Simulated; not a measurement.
# CoAl2Sr, r2SCAN: a self-consistent calculation at fixed positions

Program: an electronic-structure code (development build), plane waves with its own PAW datasets. The cell is a known structure type with other elements put in, then strained and with its atoms displaced. It was generated, and needn't be a real material.

## Input

Lengths are in Å, energies in eV and positions fractional. Keys for the starting density, mixing and convergence are left out.

```yaml
crystal:
  lattice:
    - [0.076746, 3.267873, 3.252158]
    - [3.403075, -0.044494, 3.373399]
    - [3.281439, 3.267478, 0.077142]
  atoms:
    - { symbol: Co, position: [0.490056, 0.520988, 0.515194] }
    - { symbol: Al, position: [0.254704, 0.284106, 0.186528] }
    - { symbol: Al, position: [0.752499, 0.818468, 0.726842] }
    - { symbol: Sr, position: [0.957937, 0.9664, 0.01457] }
kpoints:
  mp_grid: { grid: [5, 5, 5], shift: [0.0, 0.0, 0.5] }
magnetization:
  spin_polarized: false
scf:
  occupations: { method: cold, width: 0.0543 }
  lower_state_search: "off"
hamiltonian:
  pseudopotentials: { kind: paw }
  xc: r2scan
basis:
  ecutwfc: 500
```

## Result

- Free energy: -9764.8079 eV per cell, -2441.2020 eV per atom (its zero depends on the PAW datasets)
- Energy extrapolated to zero smearing: -9764.8081 eV per cell
- Valence electrons: 33
- k-points at the start of the run: 63
- Spin: not polarised

Electrons near each atom are the smooth valence density's integral over a sphere (radii in Å: Co 1.39, Al 1.40, Sr 1.40). The spheres may overlap, only waves up to 11 Å⁻¹ are summed, and the values aren't ionic charges.

| Atom | Electrons |
|---|---|
| Co 1 | 16.47 |
| Al 2 | 2.10 |
| Al 3 | 2.10 |
| Sr 4 | 8.48 |

Long-wave Fourier components of the smooth valence density, as its integral over the cell times exp(-iG·r), in electrons:

| h k l | d, Å | Re | Im |
|---|---|---|---|
| 0 1 0 | 3.908 | -7.88 | 3.07 |
| 1 1 1 | 3.839 | -8.86 | 4.64 |
| 1 0 0 | 3.720 | -8.31 | 0.65 |
| 0 0 1 | 3.720 | -7.82 | 0.90 |
| 0 1 1 | 3.299 | 16.7 | -2.32 |
| 1 0 1 | 3.289 | 16.9 | 0.09 |
| 1 1 0 | 3.270 | 16.4 | 1.90 |
| 1 2 1 | 2.395 | 13.3 | -1.42 |
| 1 -1 0 | 2.345 | 13.7 | 2.24 |
| 0 1 -1 | 2.334 | 13.7 | 0.56 |
| 1 1 2 | 2.314 | 13.2 | -1.87 |
| 2 1 1 | 2.304 | 13.0 | 0.74 |
| 1 0 -1 | 2.256 | 13.0 | 2.71 |
| 0 2 1 | 2.031 | -6.60 | 4.15 |

This state isn't known to be the ground state.
